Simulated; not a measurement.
# CoPtO3, LDA with spin-orbit coupling: a self-consistent calculation at fixed positions

Program: an electronic-structure code (development build), plane waves with its own PAW datasets. The cell is a known structure type with other elements put in, then strained and with its atoms displaced. It was generated, and needn't be a real material.

## Input

Lengths are in Å, energies in eV and positions fractional. Keys for the starting density, mixing and convergence are left out.

```yaml
crystal:
  lattice:
    - [3.594877, 0.026983, -0.032658]
    - [0.026983, 3.453562, 0.085173]
    - [-0.032658, 0.085173, 3.440637]
  atoms:
    - { symbol: Co, position: [0.506997, 0.478084, 0.49102], spin: 3, spin_axis: [-0.00949, 0.02475, 0.99965] }
    - { symbol: Pt, position: [0.979658, 0.011577, 0.023376] }
    - { symbol: O, position: [0.444039, 0.493421, 0.027569] }
    - { symbol: O, position: [0.019136, 0.530558, 0.526739] }
    - { symbol: O, position: [0.487528, 0.998967, 0.497625] }
kpoints:
  mp_grid: { grid: [5, 5, 5], shift: [0.5, 0.5, 0.5] }
magnetization:
  noncollinear: true
  spin_orbit: true
scf:
  occupations: { method: fermi_dirac, width: 0.05 }
hamiltonian:
  pseudopotentials: { kind: paw_fr }
  xc: lda
basis:
  ecutwfc: 420
```

## Result

- Free energy: -18998.1683 eV per cell, -3799.6337 eV per atom (its zero depends on the PAW datasets)
- Energy extrapolated to zero smearing: -18998.1478 eV per cell
- Valence electrons: 53
- k-points at the start of the run: 125
- Spin: spinor wavefunctions, with every site's spin moment under 0.01 μB

Electrons near each atom are the smooth valence density's integral over a sphere (radii in Å: Co 1.39, Pt 1.40, O 0.95). The spheres may overlap, only waves up to 11 Å⁻¹ are summed, and the values aren't ionic charges.

| Atom | Electrons |
|---|---|
| Co 1 | 20.17 |
| Pt 2 | 16.65 |
| O 3 | 5.82 |
| O 4 | 5.68 |
| O 5 | 5.79 |

Long-wave Fourier components of the smooth valence density, as its integral over the cell times exp(-iG·r), in electrons:

| h k l | d, Å | Re | Im |
|---|---|---|---|
| 1 0 0 | 3.594 | -5.70 | -0.45 |
| 0 1 0 | 3.450 | -5.71 | -1.95 |
| 0 0 1 | 3.437 | -6.02 | -2.59 |
| 1 1 0 | 2.509 | 16.2 | 3.86 |
| 1 0 -1 | 2.508 | 16.5 | -0.58 |
| 0 1 1 | 2.498 | 15.6 | -0.66 |
| 1 -1 0 | 2.469 | 15.6 | 0.33 |
| 1 0 1 | 2.461 | 16.3 | 0.73 |
| 0 1 -1 | 2.377 | 15.6 | 0.67 |
| 1 -1 -1 | 2.053 | 5.62 | 6.98 |
| 1 1 1 | 2.049 | 5.81 | -2.55 |
| 1 1 -1 | 2.005 | 5.25 | 2.34 |
| 1 -1 1 | 1.961 | 5.57 | 1.87 |
| 2 0 0 | 1.797 | 20.6 | 2.04 |

This state isn't known to be the ground state.
